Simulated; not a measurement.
# Pt3SBr, r2SCAN: a self-consistent calculation at fixed positions

Program: an electronic-structure code (development build), plane waves with its own PAW datasets. The cell is a known structure type with other elements put in, then strained and with its atoms displaced. It was generated, and needn't be a real material.

## Input

Lengths are in Å, energies in eV and positions fractional. Keys for the starting density, mixing and convergence are left out.

```yaml
crystal:
  lattice:
    - [4.562744, -0.21622, 0.015973]
    - [-0.21622, 4.593471, 0.022981]
    - [0.015973, 0.022981, 4.729333]
  atoms:
    - { symbol: Pt, position: [0.45955, 0.535381, 0.961965] }
    - { symbol: Pt, position: [0.937615, 0.486927, 0.512204] }
    - { symbol: Pt, position: [0.482352, 0.950757, 0.502224] }
    - { symbol: S, position: [0.47014, 0.479012, 0.521905] }
    - { symbol: Br, position: [0.996729, 0.982588, 0.980134] }
kpoints:
  mp_grid: { grid: [4, 4, 4], shift: [0.5, 0.5, 0.5] }
magnetization:
  spin_polarized: false
scf:
  occupations: { method: gaussian, width: 0.0931 }
  lower_state_search: "off"
hamiltonian:
  pseudopotentials: { kind: paw }
  xc: r2scan
basis:
  ecutwfc: 500
```

## Result

- Free energy: -41305.7404 eV per cell, -8261.1481 eV per atom (its zero depends on the PAW datasets)
- Energy extrapolated to zero smearing: -41305.7305 eV per cell
- Valence electrons: 67
- k-points at the start of the run: 32
- Spin: not polarised

Electrons near each atom are the smooth valence density's integral over a sphere (radii in Å: Pt 1.40, S 1.32, Br 1.40). The spheres may overlap, only waves up to 11 Å⁻¹ are summed, and the values aren't ionic charges.

| Atom | Electrons |
|---|---|
| Pt 1 | 17.01 |
| Pt 2 | 17.03 |
| Pt 3 | 17.02 |
| S 4 | 6.45 |
| Br 5 | 5.93 |

Long-wave Fourier components of the smooth valence density, as its integral over the cell times exp(-iG·r), in electrons:

| h k l | d, Å | Re | Im |
|---|---|---|---|
| 0 0 1 | 4.729 | -14.1 | 5.97 |
| 0 1 0 | 4.578 | -13.8 | 6.33 |
| 1 0 0 | 4.547 | -14.0 | -0.32 |
| 1 -1 0 | 3.390 | -6.13 | 4.06 |
| 0 1 1 | 3.306 | -5.15 | -2.93 |
| 1 0 1 | 3.290 | -3.66 | -7.57 |
| 0 1 -1 | 3.272 | -3.98 | 4.08 |
| 1 0 -1 | 3.265 | -4.57 | -3.37 |
| 1 1 0 | 3.084 | -3.50 | -8.17 |
| 1 -1 -1 | 2.758 | 29.0 | 3.32 |
| 1 -1 1 | 2.753 | 27.1 | 7.06 |
| 1 1 1 | 2.598 | 26.4 | 10.2 |
| 1 1 -1 | 2.569 | 25.6 | 6.03 |
| 0 0 2 | 2.365 | 26.9 | 2.42 |

This state isn't known to be the ground state.
